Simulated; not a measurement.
# Be2B4, PBE: a self-consistent calculation at fixed positions

Program: an electronic-structure code (development build), plane waves with its own PAW datasets. The cell is a known structure type with other elements put in, then strained and with its atoms displaced. It was generated, and needn't be a real material.

## Input

Lengths are in Å, energies in eV and positions fractional. Keys for the starting density, mixing and convergence are left out.

```yaml
crystal:
  lattice:
    - [4.262199, -0.001537, 0.006279]
    - [-0.000942, 2.612753, 0.006488]
    - [0.005464, 0.009207, 3.720894]
  atoms:
    - { symbol: Be, position: [0.01736, 0.981263, 0.146567] }
    - { symbol: Be, position: [0.486939, 0.48002, 0.8699] }
    - { symbol: B, position: [0.787263, 0.000687, 0.640423] }
    - { symbol: B, position: [0.229918, 0.971396, 0.628274] }
    - { symbol: B, position: [0.311391, 0.487111, 0.375412] }
    - { symbol: B, position: [0.669263, 0.535345, 0.356417] }
kpoints:
  mp_grid: { grid: [4, 7, 5], shift: [0.5, 0.5, 0.5] }
magnetization:
  spin_polarized: false
scf:
  occupations: { method: fermi_dirac, width: 0.0434 }
  lower_state_search: "off"
hamiltonian:
  pseudopotentials: { kind: paw }
  xc: pbe
basis:
  ecutwfc: 420
```

## Result

- Free energy: -806.1328 eV per cell, -134.3555 eV per atom (its zero depends on the PAW datasets)
- Energy extrapolated to zero smearing: -806.1286 eV per cell
- Valence electrons: 16
- k-points at the start of the run: 70
- Spin: not polarised

Electrons near each atom are the smooth valence density's integral over a sphere (radii in Å: Be 1.31, B 1.15). The spheres may overlap, only waves up to 11 Å⁻¹ are summed, and the values aren't ionic charges.

| Atom | Electrons |
|---|---|
| Be 1 | 2.63 |
| Be 2 | 2.98 |
| B 3 | 3.20 |
| B 4 | 3.50 |
| B 5 | 3.82 |
| B 6 | 3.52 |

Long-wave Fourier components of the smooth valence density, as its integral over the cell times exp(-iG·r), in electrons:

| h k l | d, Å | Re | Im |
|---|---|---|---|
| 1 0 0 | 4.262 | -1.08 | -0.44 |
| 0 0 1 | 3.721 | -3.75 | -0.08 |
| 1 0 1 | 2.807 | 0.39 | 0.68 |
| 1 0 -1 | 2.799 | 0.43 | -0.20 |
| 0 1 0 | 2.613 | -0.11 | 0.38 |
| 1 -1 0 | 2.228 | 1.48 | 0.04 |
| 1 1 0 | 2.227 | 1.32 | 0.07 |
| 0 1 1 | 2.143 | 0.08 | 1.59 |
| 0 1 -1 | 2.133 | 0.00 | -1.90 |
| 2 0 0 | 2.131 | -1.72 | 0.05 |
| 1 1 1 | 1.916 | -0.34 | -0.08 |
| 1 -1 -1 | 1.914 | -0.43 | 0.31 |
| 1 -1 1 | 1.909 | -0.36 | -0.42 |
| 1 1 -1 | 1.906 | -0.29 | 0.04 |

This state isn't known to be the ground state.
